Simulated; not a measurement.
# ZrC2H6, PBE: a self-consistent calculation at fixed positions

Program: an electronic-structure code (development build), plane waves with its own PAW datasets. The system is an isolated atom, molecule or cluster in a periodic box.

## Input

Lengths are in Å, energies in eV and positions fractional. Keys for the starting density, mixing and convergence are left out.

```yaml
crystal:
  lattice:
    - [14.745427, 0.0, 0.0]
    - [0.0, 14.745427, 0.0]
    - [0.0, 0.0, 14.745427]
  atoms:
    - { symbol: Zr, position: [0.5, 0.5, 0.5] }
    - { symbol: C, position: [0.635425516, 0.5, 0.593948813] }
    - { symbol: H, position: [0.615693991, 0.5, 0.665187947] }
    - { symbol: H, position: [0.675356083, 0.439568552, 0.57918612] }
    - { symbol: H, position: [0.675356083, 0.560431448, 0.57918612] }
    - { symbol: C, position: [0.364574484, 0.5, 0.593948813] }
    - { symbol: H, position: [0.384306009, 0.5, 0.665187947] }
    - { symbol: H, position: [0.324643917, 0.560431448, 0.57918612] }
    - { symbol: H, position: [0.324643917, 0.439568552, 0.57918612] }
kpoints:
  mp_grid: { grid: [1, 1, 1], shift: [0.0, 0.0, 0.0] }
magnetization:
  spin_polarized: false
scf:
  occupations: { method: fermi_dirac }
  lower_state_search: "off"
hamiltonian:
  pseudopotentials: { kind: paw }
  xc: pbe
basis:
  ecutwfc: 420
```

## Result

- Free energy: -4777.5567 eV per cell, -530.8396 eV per atom (its zero depends on the PAW datasets)
- Energy extrapolated to zero smearing: -4777.4509 eV per cell
- Valence electrons: 26
- k-points at the start of the run: 1
- Spin: not polarised

Electrons near each atom are the smooth valence density's integral over a sphere (radii in Å: Zr 1.40, C 1.06, H 0.66). The spheres may overlap, only waves up to 11 Å⁻¹ are summed, and the values aren't ionic charges.

| Atom | Electrons |
|---|---|
| Zr 1 | 9.76 |
| C 2 | 4.36 |
| H 3 | 0.86 |
| H 4 | 0.86 |
| H 5 | 0.86 |
| C 6 | 4.36 |
| H 7 | 0.86 |
| H 8 | 0.86 |
| H 9 | 0.86 |

Long-wave Fourier components of the smooth valence density, as its integral over the cell times exp(-iG·r), in electrons:

| h k l | d, Å | Re | Im |
|---|---|---|---|
| 0 0 1 | 14.745 | -22.5 | 8.03 |
| 0 1 0 | 14.745 | -25.0 | 0.00 |
| 1 0 0 | 14.745 | -19.9 | 0.00 |
| 0 1 1 | 10.427 | 21.6 | -7.76 |
| 0 1 -1 | 10.427 | 21.6 | 7.76 |
| 1 0 1 | 10.427 | 17.5 | -4.94 |
| 1 0 -1 | 10.427 | 17.5 | 4.94 |
| 1 1 0 | 10.427 | 19.2 | 0.00 |
| 1 -1 0 | 10.427 | 19.2 | 0.00 |
| 1 1 1 | 8.513 | -16.9 | 4.80 |
| 1 1 -1 | 8.513 | -16.9 | -4.80 |
| 1 -1 1 | 8.513 | -16.9 | 4.80 |
| 1 -1 -1 | 8.513 | -16.9 | -4.80 |
| 0 0 2 | 7.373 | 14.2 | -11.8 |

This state isn't known to be the ground state.
